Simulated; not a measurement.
# B2Cr2, r2SCAN: a self-consistent calculation at fixed positions

Program: an electronic-structure code (development build), plane waves with its own PAW datasets. The cell matches entry 2310092 of the Crystallography Open Database, at 0.993 times its volume per atom.

## Input

Lengths are in Å, energies in eV and positions fractional. Keys for the starting density, mixing and convergence are left out.

```yaml
crystal:
  lattice:
    - [2.95296, 0.0, 0.0]
    - [1.47648, -3.895712, 0.0]
    - [0.0, 0.0, -2.933007]
  atoms:
    - { symbol: B, position: [0.45, 0.1, 0.75] }
    - { symbol: B, position: [0.55, 0.9, 0.25] }
    - { symbol: Cr, position: [0.146, 0.708, 0.75], spin: 3.0 }
    - { symbol: Cr, position: [0.854, 0.292, 0.25], spin: -3.0 }
kpoints:
  mp_grid: { grid: [6, 5, 6], shift: [0.5, 0.5, 0.0] }
magnetization:
  spin_polarized: true
scf:
  occupations: { method: cold, width: 0.0126 }
hamiltonian:
  pseudopotentials: { kind: paw }
  xc: r2scan
basis:
  ecutwfc: 500
```

## Result

- Free energy: -7079.8876 eV per cell, -1769.9719 eV per atom (its zero depends on the PAW datasets)
- Energy extrapolated to zero smearing: -7079.8877 eV per cell
- Valence electrons: 34
- k-points at the start of the run: 60
- Spin: collinear
- Total spin moment of the cell: about -0.1 μB

Electrons near each atom are the smooth valence density's integral over a sphere (radii in Å: B 1.15, Cr 1.40). The spheres may overlap, only waves up to 11 Å⁻¹ are summed, and the values aren't ionic charges. The spin moments are the program's own, from other spheres that don't overlap.

| Atom | Electrons | Spin moment, μB |
|---|---|---|
| B 1 | 3.66 | 0.00 |
| B 2 | 3.66 | 0.00 |
| Cr 3 | 14.18 | -0.05 |
| Cr 4 | 14.18 | -0.05 |

Long-wave Fourier components of the smooth valence density, as its integral over the cell times exp(-iG·r), in electrons:

| h k l | d, Å | Re | Im |
|---|---|---|---|
| 0 1 0 | 3.896 | -2.57 | 0.00 |
| 1 0 0 | 2.761 | 8.41 | 0.00 |
| 1 1 0 | 2.761 | 8.42 | 0.00 |
| 0 1 1 | 2.343 | -13.8 | 0.00 |
| 0 1 -1 | 2.343 | 13.8 | 0.00 |
| 1 0 1 | 2.010 | 10.7 | 0.00 |
| 1 0 -1 | 2.010 | -10.7 | 0.00 |
| 1 1 1 | 2.010 | -10.7 | 0.00 |
| 1 1 -1 | 2.010 | 10.7 | 0.00 |
| 1 2 0 | 1.950 | -12.4 | 0.00 |
| 1 -1 0 | 1.950 | -12.3 | 0.00 |
| 0 2 0 | 1.948 | -10.6 | 0.00 |
| 1 2 1 | 1.624 | -4.06 | 0.00 |
| 1 2 -1 | 1.624 | 4.06 | 0.00 |

A later search on this cell and these settings reached a state 1.3 meV per atom lower, so the state above isn't the ground state.
